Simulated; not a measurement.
# WBr, HSE06: a self-consistent calculation at fixed positions

Program: an electronic-structure code (development build), plane waves with its own PAW datasets. The cell is a known structure type with other elements put in, then strained and with its atoms displaced. It was generated, and needn't be a real material.

## Input

Lengths are in Å, energies in eV and positions fractional. Keys for the starting density, mixing and convergence are left out.

```yaml
crystal:
  lattice:
    - [1.901039, 3.197502, 0.094803]
    - [-1.83733, 3.16072, 0.030228]
    - [0.062917, 0.070332, 3.494237]
  atoms:
    - { symbol: W, position: [0.020719, 0.028736, 0.976195] }
    - { symbol: Br, position: [0.717367, 0.625033, 0.490676] }
kpoints:
  mp_grid: { grid: [4, 4, 3], shift: [0, 0, 0] }
magnetization:
  spin_polarized: false
scf:
  occupations: { method: fermi_dirac }
hamiltonian:
  pseudopotentials: { kind: paw }
  xc: hse06
basis:
  ecutwfc: 420
```

## Result

The hybrid ran on the mesh above. Its free energy and density were then corrected to a 6×6×5 mesh, by adding the change that a PBE run showed between the two meshes.

- Free energy: -13165.9642 eV per cell, -6582.9821 eV per atom (its zero depends on the PAW datasets)
- Valence electrons: 21
- k-points at the start of the run: 26
- Spin: not polarised

Electrons near each atom are the smooth valence density's integral over a sphere (radii in Å: W 1.40, Br 1.40). The spheres may overlap, only waves up to 11 Å⁻¹ are summed, and the values aren't ionic charges.

| Atom | Electrons |
|---|---|
| W 1 | 12.15 |
| Br 2 | 6.30 |

Long-wave Fourier components of the smooth valence density, as its integral over the cell times exp(-iG·r), in electrons:

| h k l | d, Å | Re | Im |
|---|---|---|---|
| 0 0 1 | 3.491 | 4.92 | 1.07 |
| 1 0 0 | 3.247 | 7.18 | 2.04 |
| 0 1 0 | 3.194 | 5.53 | 0.62 |
| 1 1 0 | 3.177 | 5.68 | -4.88 |
| 1 0 1 | 2.439 | 5.94 | -1.50 |
| 1 1 1 | 2.397 | 6.08 | 0.55 |
| 0 1 -1 | 2.368 | 5.98 | -2.89 |
| 0 1 1 | 2.345 | 6.31 | -1.19 |
| 1 0 -1 | 2.320 | 5.13 | -2.84 |
| 1 1 -1 | 2.305 | 5.37 | -1.13 |
| 1 -1 0 | 1.868 | 3.84 | -0.08 |
| 2 1 0 | 1.857 | 3.44 | -1.59 |
| 1 2 0 | 1.828 | 3.29 | -1.48 |
| 0 0 2 | 1.745 | 2.95 | 0.87 |

This state isn't known to be the ground state.
